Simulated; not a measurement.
# Nd4Ir4Ge4, a composed functional +U: a self-consistent calculation at fixed positions

Program: an electronic-structure code (development build), plane waves with its own PAW datasets. The cell is a known structure type with other elements put in, then strained and with its atoms displaced. It was generated, and needn't be a real material.

## Input

Lengths are in Å, energies in eV and positions fractional. Keys for the starting density, mixing and convergence are left out.

```yaml
crystal:
  lattice:
    - [7.079972, 0.001775, 9.9e-05]
    - [0.00107, 4.268567, 0.000595]
    - [0.000114, 0.001132, 8.128479]
  atoms:
    - { symbol: Nd, position: [0.982584, 0.256642, 0.681537] }
    - { symbol: Nd, position: [0.533451, 0.743584, 0.180554] }
    - { symbol: Nd, position: [0.475332, 0.255206, 0.81305] }
    - { symbol: Nd, position: [0.013162, 0.757938, 0.320707] }
    - { symbol: Ir, position: [0.354697, 0.254795, 0.440176] }
    - { symbol: Ir, position: [0.144074, 0.737583, 0.936594] }
    - { symbol: Ir, position: [0.864007, 0.260023, 0.055716] }
    - { symbol: Ir, position: [0.64746, 0.760833, 0.56215] }
    - { symbol: Ge, position: [0.735638, 0.234821, 0.36825] }
    - { symbol: Ge, position: [0.758638, 0.725901, 0.883197] }
    - { symbol: Ge, position: [0.239567, 0.234448, 0.117198] }
    - { symbol: Ge, position: [0.267177, 0.736544, 0.626664] }
kpoints:
  mp_grid: { grid: [3, 4, 3], shift: [0.0, 0.5, 0.5] }
magnetization:
  spin_polarized: false
scf:
  occupations: { method: fermi_dirac }
hamiltonian:
  pseudopotentials: { kind: paw }
  xc: { exchange: rpbe, correlation: pbe }
  hubbard:
    projectors: all-electron-ortho-atomic
    sites: [{ species: Nd, l: f, u_eff: 6.77 }]
basis:
  ecutwfc: 420
```

## Result

- Free energy: -94352.1184 eV per cell, -7862.6765 eV per atom (its zero depends on the PAW datasets)
- Energy extrapolated to zero smearing: -94351.8772 eV per cell
- Valence electrons: 180
- k-points at the start of the run: 18
- Spin: not polarised

Electrons near each atom are the smooth valence density's integral over a sphere (radii in Å: Nd 1.40, Ir 1.40, Ge 1.40). The spheres may overlap, only waves up to 11 Å⁻¹ are summed, and the values aren't ionic charges.

| Atom | Electrons |
|---|---|
| Nd 1 | 11.65 |
| Nd 2 | 11.65 |
| Nd 3 | 11.65 |
| Nd 4 | 11.66 |
| Ir 5 | 15.81 |
| Ir 6 | 15.85 |
| Ir 7 | 15.88 |
| Ir 8 | 15.81 |
| Ge 9 | 13.13 |
| Ge 10 | 13.12 |
| Ge 11 | 13.06 |
| Ge 12 | 13.13 |

Eigenvalues of the Hubbard occupation matrices (for one spin):

- Nd 1 4f: 0.00 0.01 0.01 0.01 0.01 0.71 0.99
- Nd 2 4f: 0.00 0.00 0.01 0.01 0.01 0.73 0.98
- Nd 3 4f: 0.01 0.01 0.01 0.01 0.01 0.72 0.99
- Nd 4 4f: 0.00 0.01 0.01 0.01 0.01 0.74 0.98

Long-wave Fourier components of the smooth valence density, as its integral over the cell times exp(-iG·r), in electrons:

| h k l | d, Å | Re | Im |
|---|---|---|---|
| 0 0 1 | 8.129 | 1.03 | 0.88 |
| 1 0 0 | 7.080 | 0.24 | 0.63 |
| 1 0 1 | 5.339 | 20.7 | -0.10 |
| 1 0 -1 | 5.339 | 15.7 | 0.53 |
| 0 1 0 | 4.269 | -2.44 | -0.09 |
| 0 0 2 | 4.064 | 14.1 | 0.27 |
| 0 1 1 | 3.780 | -20.1 | -3.77 |
| 0 1 -1 | 3.779 | 14.5 | 3.33 |
| 1 1 0 | 3.656 | -2.67 | -0.29 |
| 1 -1 0 | 3.655 | 1.33 | 0.79 |
| 2 0 0 | 3.540 | -21.8 | 0.03 |
| 1 0 2 | 3.525 | -12.5 | 0.10 |
| 1 0 -2 | 3.525 | 15.0 | -1.65 |
| 1 1 1 | 3.335 | 1.04 | -4.99 |

This state isn't known to be the ground state.
